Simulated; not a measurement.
# P2Sn2N2, PBE: a self-consistent calculation at fixed positions

Program: an electronic-structure code (development build), plane waves with its own PAW datasets. The cell is a known structure type with other elements put in, at an estimated volume. It was generated, and needn't be a real material.

## Input

Lengths are in Å, energies in eV and positions fractional. Keys for the starting density, mixing and convergence are left out.

```yaml
crystal:
  lattice:
    - [3.613785, 0.0, 0.0]
    - [0.0, 3.613785, 0.0]
    - [0.0, 0.0, 7.650697]
  atoms:
    - { symbol: P, position: [0.0, 0.5, 0.0839] }
    - { symbol: P, position: [0.5, 0.0, 0.9161] }
    - { symbol: Sn, position: [0.0, 0.5, 0.6503] }
    - { symbol: Sn, position: [0.5, 0.0, 0.3497] }
    - { symbol: "N", position: [0.0, 0.5, 0.33] }
    - { symbol: "N", position: [0.5, 0.0, 0.67] }
kpoints:
  mp_grid: { grid: [5, 5, 3], shift: [0.5, 0.5, 0.0] }
magnetization:
  spin_polarized: false
scf:
  occupations: { method: gaussian, width: 0.0193 }
  lower_state_search: "off"
hamiltonian:
  pseudopotentials: { kind: paw }
  xc: pbe
basis:
  ecutwfc: 420
```

## Result

- Free energy: -14323.6151 eV per cell, -2387.2692 eV per atom (its zero depends on the PAW datasets)
- Energy extrapolated to zero smearing: -14323.6141 eV per cell
- Valence electrons: 48
- k-points at the start of the run: 12
- Spin: not polarised

Electrons near each atom are the smooth valence density's integral over a sphere (radii in Å: P 1.39, Sn 1.40, N 1.02). The spheres may overlap, only waves up to 11 Å⁻¹ are summed, and the values aren't ionic charges.

| Atom | Electrons |
|---|---|
| P 1 | 4.38 |
| P 2 | 4.38 |
| Sn 3 | 12.09 |
| Sn 4 | 12.09 |
| N 5 | 4.73 |
| N 6 | 4.73 |

Long-wave Fourier components of the smooth valence density, as its integral over the cell times exp(-iG·r), in electrons:

| h k l | d, Å | Re | Im |
|---|---|---|---|
| 0 0 1 | 7.651 | -11.9 | 0.00 |
| 0 0 2 | 3.825 | -7.62 | 0.00 |
| 0 1 1 | 3.268 | 0.00 | -5.80 |
| 0 1 -1 | 3.268 | 0.00 | 5.80 |
| 1 0 1 | 3.268 | 0.00 | 5.80 |
| 1 0 -1 | 3.268 | 0.00 | -5.80 |
| 0 1 2 | 2.627 | 0.00 | 10.6 |
| 0 1 -2 | 2.627 | 0.00 | -10.6 |
| 1 0 2 | 2.627 | 0.00 | -10.6 |
| 1 0 -2 | 2.627 | 0.00 | 10.6 |
| 1 1 0 | 2.555 | -21.9 | 0.00 |
| 1 -1 0 | 2.555 | -21.9 | 0.00 |
| 0 0 3 | 2.550 | 19.4 | 0.00 |
| 1 1 1 | 2.424 | 8.90 | 0.00 |

This state isn't known to be the ground state.
